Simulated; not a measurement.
# SrSe, B3LYP: a self-consistent calculation at fixed positions

Program: an electronic-structure code (development build), plane waves with its own PAW datasets. The cell matches entry 9008729 of the Crystallography Open Database, at 0.983 times its volume per atom.

## Input

Lengths are in Å, energies in eV and positions fractional. Keys for the starting density, mixing and convergence are left out.

```yaml
crystal:
  lattice:
    - [0.0, 3.096972, 3.096972]
    - [3.096972, 0.0, 3.096972]
    - [3.096972, 3.096972, 0.0]
  atoms:
    - { symbol: Sr, position: [0.0, 0.0, 0.0] }
    - { symbol: Se, position: [0.5, 0.5, 0.5] }
kpoints:
  mp_grid: { grid: [3, 3, 3], shift: [0, 0, 0] }
magnetization:
  spin_polarized: false
scf:
  occupations: { method: fermi_dirac }
hamiltonian:
  pseudopotentials: { kind: paw }
  xc: b3lyp
basis:
  ecutwfc: 420
```

## Result

The hybrid ran on the mesh above. Its free energy and density were then corrected to a 5×5×5 mesh, by adding the change that a BLYP run showed between the two meshes.

- Free energy: -9039.7644 eV per cell, -4519.8822 eV per atom (its zero depends on the PAW datasets)
- Valence electrons: 26
- k-points at the start of the run: 4
- Spin: not polarised

Electrons near each atom are the smooth valence density's integral over a sphere (radii in Å: Sr 1.40, Se 1.40). The spheres may overlap, only waves up to 11 Å⁻¹ are summed, and the values aren't ionic charges.

| Atom | Electrons |
|---|---|
| Sr 1 | 8.04 |
| Se 2 | 15.20 |

Long-wave Fourier components of the smooth valence density, as its integral over the cell times exp(-iG·r), in electrons:

| h k l | d, Å | Re | Im |
|---|---|---|---|
| 0 1 0 | 3.576 | -6.65 | 0.00 |
| 1 0 0 | 3.576 | -6.65 | 0.00 |
| 0 0 1 | 3.576 | -6.65 | 0.00 |
| 1 1 1 | 3.576 | -6.65 | 0.00 |
| 0 1 1 | 3.097 | 16.0 | 0.00 |
| 1 0 1 | 3.097 | 16.0 | 0.00 |
| 1 1 0 | 3.097 | 16.0 | 0.00 |
| 0 1 -1 | 2.190 | 11.3 | 0.00 |
| 1 0 -1 | 2.190 | 11.3 | 0.00 |
| 1 1 2 | 2.190 | 11.3 | 0.00 |
| 1 2 1 | 2.190 | 11.3 | 0.00 |
| 1 -1 0 | 2.190 | 11.3 | 0.00 |
| 2 1 1 | 2.190 | 11.3 | 0.00 |
| 0 2 1 | 1.867 | -5.23 | 0.00 |

This state isn't known to be the ground state.
